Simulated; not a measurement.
# BeSr3, r2SCAN: a self-consistent calculation at fixed positions

Program: an electronic-structure code (development build), plane waves with its own PAW datasets. The cell is a known structure type with other elements put in, at an estimated volume. It was generated, and needn't be a real material.

## Input

Lengths are in Å, energies in eV and positions fractional. Keys for the starting density, mixing and convergence are left out.

```yaml
crystal:
  lattice:
    - [5.185555, 0.0, 0.0]
    - [0.0, 5.185555, 0.0]
    - [0.0, 0.0, 5.185555]
  atoms:
    - { symbol: Be, position: [0.0, 0.0, 0.0] }
    - { symbol: Sr, position: [0.0, 0.5, 0.5] }
    - { symbol: Sr, position: [0.5, 0.0, 0.5] }
    - { symbol: Sr, position: [0.5, 0.5, 0.0] }
kpoints:
  mp_grid: { grid: [4, 4, 4], shift: [0.5, 0.5, 0.5] }
magnetization:
  spin_polarized: false
scf:
  occupations: { method: fermi_dirac, width: 0.0678 }
  lower_state_search: "off"
hamiltonian:
  pseudopotentials: { kind: paw }
  xc: r2scan
basis:
  ecutwfc: 500
```

## Result

- Free energy: -10756.5567 eV per cell, -2689.1392 eV per atom (its zero depends on the PAW datasets)
- Energy extrapolated to zero smearing: -10756.5046 eV per cell
- Valence electrons: 32
- k-points at the start of the run: 4
- Spin: not polarised

Electrons near each atom are the smooth valence density's integral over a sphere (radii in Å: Be 1.31, Sr 1.40). The spheres may overlap, only waves up to 11 Å⁻¹ are summed, and the values aren't ionic charges.

| Atom | Electrons |
|---|---|
| Be 1 | 1.25 |
| Sr 2 | 8.05 |
| Sr 3 | 8.05 |
| Sr 4 | 8.05 |

Long-wave Fourier components of the smooth valence density, as its integral over the cell times exp(-iG·r), in electrons:

| h k l | d, Å | Re | Im |
|---|---|---|---|
| 0 0 1 | 5.186 | -5.92 | 0.00 |
| 0 1 0 | 5.186 | -5.92 | 0.00 |
| 1 0 0 | 5.186 | -5.92 | 0.00 |
| 0 1 1 | 3.667 | -4.68 | 0.00 |
| 0 1 -1 | 3.667 | -4.68 | 0.00 |
| 1 0 1 | 3.667 | -4.68 | 0.00 |
| 1 0 -1 | 3.667 | -4.68 | 0.00 |
| 1 1 0 | 3.667 | -4.68 | 0.00 |
| 1 -1 0 | 3.667 | -4.68 | 0.00 |
| 1 1 1 | 2.994 | 14.0 | 0.00 |
| 1 1 -1 | 2.994 | 14.0 | 0.00 |
| 1 -1 1 | 2.994 | 14.0 | 0.00 |
| 1 -1 -1 | 2.994 | 14.0 | 0.00 |
| 0 0 2 | 2.593 | 11.8 | 0.00 |

This state isn't known to be the ground state.
